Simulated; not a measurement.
# Pd2O8Li6, r2SCAN: a self-consistent calculation at fixed positions

Program: an electronic-structure code (development build), plane waves with its own PAW datasets. The cell is a known structure type with other elements put in, at an estimated volume. It was generated, and needn't be a real material.

## Input

Lengths are in Å, energies in eV and positions fractional. Keys for the starting density, mixing and convergence are left out.

```yaml
crystal:
  lattice:
    - [5.200041, 0.0, 0.0]
    - [0.0, 5.962373, 0.0]
    - [-1.78196, 0.0, 4.885536]
  atoms:
    - { symbol: Pd, position: [0.25, 0.8645, 0.0] }
    - { symbol: Pd, position: [0.75, 0.1355, 0.0] }
    - { symbol: O, position: [0.012, 0.6292, 0.749] }
    - { symbol: O, position: [0.488, 0.6292, 0.251] }
    - { symbol: O, position: [0.988, 0.3708, 0.251] }
    - { symbol: O, position: [0.512, 0.3708, 0.749] }
    - { symbol: O, position: [0.498, 0.1156, 0.227] }
    - { symbol: O, position: [0.002, 0.1156, 0.773] }
    - { symbol: O, position: [0.502, 0.8844, 0.773] }
    - { symbol: O, position: [0.998, 0.8844, 0.227] }
    - { symbol: Li, position: [0.75, 0.579, 0.0] }
    - { symbol: Li, position: [0.25, 0.421, 0.0] }
    - { symbol: Li, position: [0.75, 0.816, 0.5] }
    - { symbol: Li, position: [0.25, 0.184, 0.5] }
    - { symbol: Li, position: [0.75, 0.454, 0.5] }
    - { symbol: Li, position: [0.25, 0.546, 0.5] }
kpoints:
  mp_grid: { grid: [4, 3, 4], shift: [0.5, 0.0, 0.5] }
magnetization:
  spin_polarized: false
scf:
  occupations: { method: fermi_dirac }
  lower_state_search: "off"
hamiltonian:
  pseudopotentials: { kind: paw }
  xc: r2scan
basis:
  ecutwfc: 500
```

## Result

- Free energy: -19751.1095 eV per cell, -1234.4443 eV per atom (its zero depends on the PAW datasets)
- Energy extrapolated to zero smearing: -19750.9419 eV per cell
- Valence electrons: 102
- k-points at the start of the run: 16
- Spin: not polarised

Electrons near each atom are the smooth valence density's integral over a sphere (radii in Å: Pd 1.40, O 0.95, Li 1.40). The spheres may overlap, only waves up to 11 Å⁻¹ are summed, and the values aren't ionic charges.

| Atom | Electrons |
|---|---|
| Pd 1 | 17.62 |
| Pd 2 | 17.62 |
| O 3 | 5.66 |
| O 4 | 5.66 |
| O 5 | 5.66 |
| O 6 | 5.66 |
| O 7 | 5.56 |
| O 8 | 5.56 |
| O 9 | 5.56 |
| O 10 | 5.56 |
| Li 11 | 3.59 |
| Li 12 | 3.59 |
| Li 13 | 3.54 |
| Li 14 | 3.54 |
| Li 15 | 3.75 |
| Li 16 | 3.75 |

Long-wave Fourier components of the smooth valence density, as its integral over the cell times exp(-iG·r), in electrons:

| h k l | d, Å | Re | Im |
|---|---|---|---|
| 0 1 0 | 5.962 | 14.6 | 0.00 |
| 0 0 1 | 4.886 | 27.8 | 0.00 |
| 0 1 1 | 3.779 | 18.2 | 0.00 |
| 0 1 -1 | 3.779 | 18.2 | 0.00 |
| 1 1 0 | 3.779 | 16.1 | 0.00 |
| 1 -1 0 | 3.779 | -16.1 | 0.00 |
| 1 1 -1 | 3.467 | 21.0 | 0.00 |
| 1 -1 -1 | 3.467 | -21.0 | 0.00 |
| 0 2 0 | 2.981 | 0.85 | 0.00 |
| 1 1 1 | 2.667 | 14.7 | 0.00 |
| 1 -1 1 | 2.667 | -14.7 | 0.00 |
| 2 0 -1 | 2.564 | -17.1 | 0.00 |
| 0 2 1 | 2.545 | -0.95 | 0.00 |
| 0 2 -1 | 2.545 | -0.95 | 0.00 |

This state isn't known to be the ground state.
